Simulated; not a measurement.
# In8Tl8Zn4Ag, a composed functional: a self-consistent calculation at fixed positions

Program: an electronic-structure code (development build), plane waves with its own PAW datasets. The cell is a crystal's, with a point defect. It was generated, and needn't be a real material.

## Input

Lengths are in Å, energies in eV and positions fractional. Keys for the starting density, mixing and convergence are left out.

```yaml
crystal:
  lattice:
    - [-6.860407, 3.48154, 10.173885]
    - [0.002387, -6.970556, 0.004167]
    - [6.848029, 3.480901, 3.383177]
  atoms:
    - { symbol: In, position: [0.322014, 0.44613, 0.054735] }
    - { symbol: In, position: [0.787371, 0.860825, 0.570661] }
    - { symbol: In, position: [0.184594, 0.080271, 0.423637] }
    - { symbol: In, position: [0.686722, 0.590024, 0.976583] }
    - { symbol: In, position: [0.074941, 0.691914, 0.764857] }
    - { symbol: In, position: [0.542688, 0.168589, 0.228835] }
    - { symbol: In, position: [0.465542, 0.761119, 0.684065] }
    - { symbol: In, position: [0.911241, 0.297824, 0.21454] }
    - { symbol: Tl, position: [0.43894, 0.25291, 0.667571] }
    - { symbol: Tl, position: [0.921615, 0.716331, 0.182787] }
    - { symbol: Tl, position: [0.07962, 0.198012, 0.846089] }
    - { symbol: Tl, position: [0.552707, 0.762198, 0.345821] }
    - { symbol: Tl, position: [0.196545, 0.637779, 0.410589] }
    - { symbol: Tl, position: [0.69154, 0.068568, 0.889499] }
    - { symbol: Tl, position: [0.309202, 0.892658, 0.084294] }
    - { symbol: Tl, position: [0.809018, 0.434255, 0.574268] }
    - { symbol: Zn, position: [0.384029, 0.89959, 0.337771] }
    - { symbol: Zn, position: [0.884059, 0.330895, 0.849992] }
    - { symbol: Zn, position: [0.141039, 0.627582, 0.113347] }
    - { symbol: Zn, position: [0.648655, 0.106749, 0.59593] }
    - { symbol: Ag, position: [0.858102, 0.930145, 0.892797] }
kpoints:
  mp_grid: { grid: [2, 3, 3], shift: [0.5, 0.5, 0.5] }
magnetization:
  spin_polarized: false
scf:
  occupations: { method: fermi_dirac }
  lower_state_search: "off"
hamiltonian:
  pseudopotentials: { kind: paw }
  xc: { exchange: pbe, correlation: pbe }
basis:
  ecutwfc: 420
```

## Result

- Free energy: -157195.1352 eV per cell, -7485.4826 eV per atom (its zero depends on the PAW datasets)
- Energy extrapolated to zero smearing: -157194.9529 eV per cell
- Valence electrons: 275
- k-points at the start of the run: 9
- Spin: not polarised

Electrons near each atom are the smooth valence density's integral over a sphere (radii in Å: In 1.40, Tl 1.40, Zn 1.40, Ag 1.40). The spheres may overlap, only waves up to 11 Å⁻¹ are summed, and the values aren't ionic charges.

| Atom | Electrons |
|---|---|
| In 1 | 11.35 |
| In 2 | 11.46 |
| In 3 | 11.32 |
| In 4 | 11.28 |
| In 5 | 11.27 |
| In 6 | 11.31 |
| In 7 | 11.31 |
| In 8 | 11.36 |
| Tl 9 | 11.22 |
| Tl 10 | 11.25 |
| Tl 11 | 11.25 |
| Tl 12 | 11.40 |
| Tl 13 | 11.32 |
| Tl 14 | 11.45 |
| Tl 15 | 11.49 |
| Tl 16 | 11.29 |
| Zn 17 | 11.57 |
| Zn 18 | 11.14 |
| Zn 19 | 11.35 |
| Zn 20 | 11.39 |
| Ag 21 | 18.17 |

Long-wave Fourier components of the smooth valence density, as its integral over the cell times exp(-iG·r), in electrons:

| h k l | d, Å | Re | Im |
|---|---|---|---|
| 1 0 0 | 12.162 | 5.34 | 16.4 |
| 0 0 1 | 7.572 | 13.7 | 6.39 |
| 1 0 -1 | 6.852 | 62.4 | -6.85 |
| 1 -1 0 | 6.215 | -35.9 | 11.7 |
| 0 1 -1 | 6.211 | -31.0 | -10.9 |
| 2 0 0 | 6.081 | -11.9 | 16.3 |
| 1 0 1 | 6.074 | -9.33 | 16.4 |
| 0 1 0 | 6.050 | 19.0 | 18.2 |
| 1 -1 1 | 6.042 | -1.67 | 30.8 |
| 1 1 -1 | 5.132 | 26.9 | 9.53 |
| 2 -1 0 | 5.131 | -3.57 | 9.20 |
| 2 0 -1 | 5.085 | -3.72 | 15.6 |
| 1 1 0 | 4.863 | -6.04 | 11.2 |
| 2 -1 1 | 4.857 | 11.8 | 15.6 |

This state isn't known to be the ground state.
